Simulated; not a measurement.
# HoS2Tl, PBE +U: a self-consistent calculation at fixed positions

Program: an electronic-structure code (development build), plane waves with its own PAW datasets. The cell is a known structure type with other elements put in, then strained and with its atoms displaced. It was generated, and needn't be a real material.

## Input

Lengths are in Å, energies in eV and positions fractional. Keys for the starting density, mixing and convergence are left out.

```yaml
crystal:
  lattice:
    - [1.942806, 3.309359, -0.02092]
    - [-1.948244, 3.312499, -0.037931]
    - [0.0339, -2.271376, 7.38712]
  atoms:
    - { symbol: Ho, position: [0.512656, 0.493568, 0.517746] }
    - { symbol: S, position: [0.214712, 0.24543, 0.684367] }
    - { symbol: S, position: [0.819586, 0.756768, 0.311614] }
    - { symbol: Tl, position: [0.997157, 0.035559, 0.999626] }
kpoints:
  mp_grid: { grid: [5, 5, 3], shift: [0.5, 0.0, 0.0] }
magnetization:
  spin_polarized: true
scf:
  occupations: { method: methfessel_paxton, width: 0.0309 }
hamiltonian:
  pseudopotentials: { kind: paw }
  xc: pbe
  hubbard:
    projectors: all-electron-ortho-atomic
    sites: [{ species: Ho, l: f, u: 7.55, j: 0.93 }]
basis:
  ecutwfc: 420
```

## Result

- Free energy: -24573.5254 eV per cell, -6143.3814 eV per atom (its zero depends on the PAW datasets)
- Energy extrapolated to zero smearing: -24573.5254 eV per cell
- Valence electrons: 46
- k-points at the start of the run: 38
- Spin: collinear
- Total spin moment of the cell: about 4.0 μB

Electrons near each atom are the smooth valence density's integral over a sphere (radii in Å: Ho 1.40, S 1.32, Tl 1.40). The spheres may overlap, only waves up to 11 Å⁻¹ are summed, and the values aren't ionic charges. The spin moments are the program's own, from other spheres that don't overlap.

| Atom | Electrons | Spin moment, μB |
|---|---|---|
| Ho 1 | 18.98 | 3.98 |
| S 2 | 5.55 | -0.01 |
| S 3 | 5.41 | -0.01 |
| Tl 4 | 11.16 | 0.00 |

Eigenvalues of the Hubbard occupation matrices (spin up; spin down):

- Ho 1 4f: 1.00 1.00 1.00 1.00 1.00 1.00 1.00; 0.00 0.01 0.01 0.02 1.00 1.00 1.00

Long-wave Fourier components of the smooth valence density, as its integral over the cell times exp(-iG·r), in electrons:

| h k l | d, Å | Re | Im |
|---|---|---|---|
| 0 0 1 | 7.366 | -11.7 | 2.05 |
| 0 0 2 | 3.683 | 18.1 | -3.43 |
| 1 0 0 | 3.314 | -4.53 | 1.03 |
| 0 1 0 | 3.311 | -6.58 | -2.28 |
| 1 1 -1 | 3.283 | -6.51 | -2.61 |
| 0 1 -1 | 3.227 | 15.5 | 0.58 |
| 1 0 -1 | 3.209 | 15.4 | 1.28 |
| 1 1 0 | 3.156 | 15.6 | -1.39 |
| 1 0 1 | 2.864 | 23.0 | -2.65 |
| 1 1 -2 | 2.862 | 23.6 | 0.34 |
| 0 1 1 | 2.848 | 23.7 | -2.30 |
| 0 1 -2 | 2.695 | -2.95 | -4.71 |
| 1 0 -2 | 2.673 | -4.17 | -1.95 |
| 1 1 1 | 2.628 | -3.34 | 0.33 |

This state isn't known to be the ground state. An open f shell has many self-consistent states, and a run often ends in a higher one.
